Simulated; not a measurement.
# Ag4Yb2, r2SCAN: a self-consistent calculation at fixed positions

Program: an electronic-structure code (development build), plane waves with its own PAW datasets. The cell matches entry 1509726 of the Crystallography Open Database, at 1.027 times its volume per atom.

## Input

Lengths are in Å, energies in eV and positions fractional. Keys for the starting density, mixing and convergence are left out.

```yaml
crystal:
  lattice:
    - [-2.3565622, 3.63448386, 4.12587576]
    - [2.3565622, -3.63448386, 4.12587576]
    - [2.3565622, 3.63448386, -4.12587576]
  atoms:
    - { symbol: Ag, position: [0.23, 0.17, 0.06] }
    - { symbol: Ag, position: [0.61, 0.17, 0.44] }
    - { symbol: Ag, position: [0.77, 0.83, 0.94] }
    - { symbol: Ag, position: [0.39, 0.83, 0.56] }
    - { symbol: Yb, position: [0.89, 0.64, 0.25] }
    - { symbol: Yb, position: [0.11, 0.36, 0.75] }
kpoints:
  mp_grid: { grid: [4, 5, 5], shift: [0.0, 0.5, 0.0] }
magnetization:
  spin_polarized: true
scf:
  occupations: { method: gaussian, width: 0.0219 }
hamiltonian:
  pseudopotentials: { kind: paw }
  xc: r2scan
basis:
  ecutwfc: 500
```

## Result

- Free energy: -58026.7253 eV per cell, -9671.1209 eV per atom (its zero depends on the PAW datasets)
- Energy extrapolated to zero smearing: -58026.7247 eV per cell
- Valence electrons: 124
- k-points at the start of the run: 51
- Spin: collinear, with every site's spin moment under 0.01 μB

Electrons near each atom are the smooth valence density's integral over a sphere (radii in Å: Ag 1.40, Yb 1.40). The spheres may overlap, only waves up to 11 Å⁻¹ are summed, and the values aren't ionic charges.

| Atom | Electrons |
|---|---|
| Ag 1 | 18.16 |
| Ag 2 | 18.16 |
| Ag 3 | 18.16 |
| Ag 4 | 18.16 |
| Yb 5 | 22.13 |
| Yb 6 | 22.13 |

Long-wave Fourier components of the smooth valence density, as its integral over the cell times exp(-iG·r), in electrons:

| h k l | d, Å | Re | Im |
|---|---|---|---|
| 0 1 -1 | 5.455 | -10.8 | 0.00 |
| 1 0 0 | 5.455 | 10.8 | 0.00 |
| 1 1 -1 | 4.126 | -39.8 | 0.00 |
| 0 1 0 | 4.093 | 4.86 | 0.00 |
| 1 0 -1 | 4.093 | 4.86 | 0.00 |
| 1 -1 1 | 3.635 | 5.48 | 0.00 |
| 0 2 -1 | 2.855 | 46.3 | 0.00 |
| 1 1 0 | 2.855 | -46.3 | 0.00 |
| 1 1 -2 | 2.855 | 46.3 | 0.00 |
| 2 0 -1 | 2.855 | -46.3 | 0.00 |
| 0 2 -2 | 2.727 | -12.5 | 0.00 |
| 2 0 0 | 2.727 | -12.5 | 0.00 |
| 0 1 -2 | 2.718 | 36.2 | 0.00 |
| 1 0 1 | 2.718 | 36.2 | 0.00 |

This state isn't known to be the ground state.
